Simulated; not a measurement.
# Lu4Ge4Al2, HSE06: a self-consistent calculation at fixed positions

Program: an electronic-structure code (development build), plane waves with its own PAW datasets. The cell is a known structure type with other elements put in, at an estimated volume. It was generated, and needn't be a real material.

## Input

Lengths are in Å, energies in eV and positions fractional. Keys for the starting density, mixing and convergence are left out.

```yaml
crystal:
  lattice:
    - [6.979612, 0.0, 0.0]
    - [0.0, 6.979612, 0.0]
    - [0.0, 0.0, 4.266921]
  atoms:
    - { symbol: Lu, position: [0.17662, 0.67662, 0.5] }
    - { symbol: Lu, position: [0.32338, 0.17662, 0.5] }
    - { symbol: Lu, position: [0.82338, 0.32338, 0.5] }
    - { symbol: Lu, position: [0.67662, 0.82338, 0.5] }
    - { symbol: Ge, position: [0.6275, 0.1275, 0.0] }
    - { symbol: Ge, position: [0.8725, 0.6275, 0.0] }
    - { symbol: Ge, position: [0.3725, 0.8725, 0.0] }
    - { symbol: Ge, position: [0.1275, 0.3725, 0.0] }
    - { symbol: Al, position: [0.0, 0.0, 0.0] }
    - { symbol: Al, position: [0.5, 0.5, 0.0] }
kpoints:
  mp_grid: { grid: [2, 2, 3], shift: [0, 0, 0] }
magnetization:
  spin_polarized: false
scf:
  occupations: { method: fermi_dirac }
hamiltonian:
  pseudopotentials: { kind: paw }
  xc: hse06
basis:
  ecutwfc: 420
```

## Result

The hybrid ran on the mesh above. Its free energy and density were then corrected to a 3×3×4 mesh, by adding the change that a PBE run showed between the two meshes.

- Free energy: -77194.9728 eV per cell, -7719.4973 eV per atom (its zero depends on the PAW datasets)
- Valence electrons: 162
- k-points at the start of the run: 6
- Spin: not polarised

Electrons near each atom are the smooth valence density's integral over a sphere (radii in Å: Lu 1.40, Ge 1.40, Al 1.40). The spheres may overlap, only waves up to 11 Å⁻¹ are summed, and the values aren't ionic charges.

| Atom | Electrons |
|---|---|
| Lu 1 | 22.84 |
| Lu 2 | 22.84 |
| Lu 3 | 22.84 |
| Lu 4 | 22.84 |
| Ge 5 | 13.17 |
| Ge 6 | 13.17 |
| Ge 7 | 13.17 |
| Ge 8 | 13.17 |
| Al 9 | 1.90 |
| Al 10 | 1.90 |

Long-wave Fourier components of the smooth valence density, as the integral over the cell of the density times exp(-iG·r), in electrons:

| h k l | d, Å | Re | Im |
|---|---|---|---|
| 1 1 0 | 4.935 | -36.7 | 0.00 |
| 1 -1 0 | 4.935 | -36.7 | 0.00 |
| 0 0 1 | 4.267 | -32.7 | 0.00 |
| 0 2 0 | 3.490 | -44.6 | 0.00 |
| 2 0 0 | 3.490 | -44.6 | 0.00 |
| 1 1 1 | 3.228 | -4.13 | 0.00 |
| 1 1 -1 | 3.228 | -4.13 | 0.00 |
| 1 -1 1 | 3.228 | -4.13 | 0.00 |
| 1 -1 -1 | 3.228 | -4.13 | 0.00 |
| 1 2 0 | 3.121 | -21.4 | 0.00 |
| 1 -2 0 | 3.121 | 21.4 | 0.00 |
| 2 1 0 | 3.121 | 21.4 | 0.00 |
| 2 -1 0 | 3.121 | -21.4 | 0.00 |
| 0 2 1 | 2.701 | 38.0 | 0.00 |

This state isn't known to be the ground state.
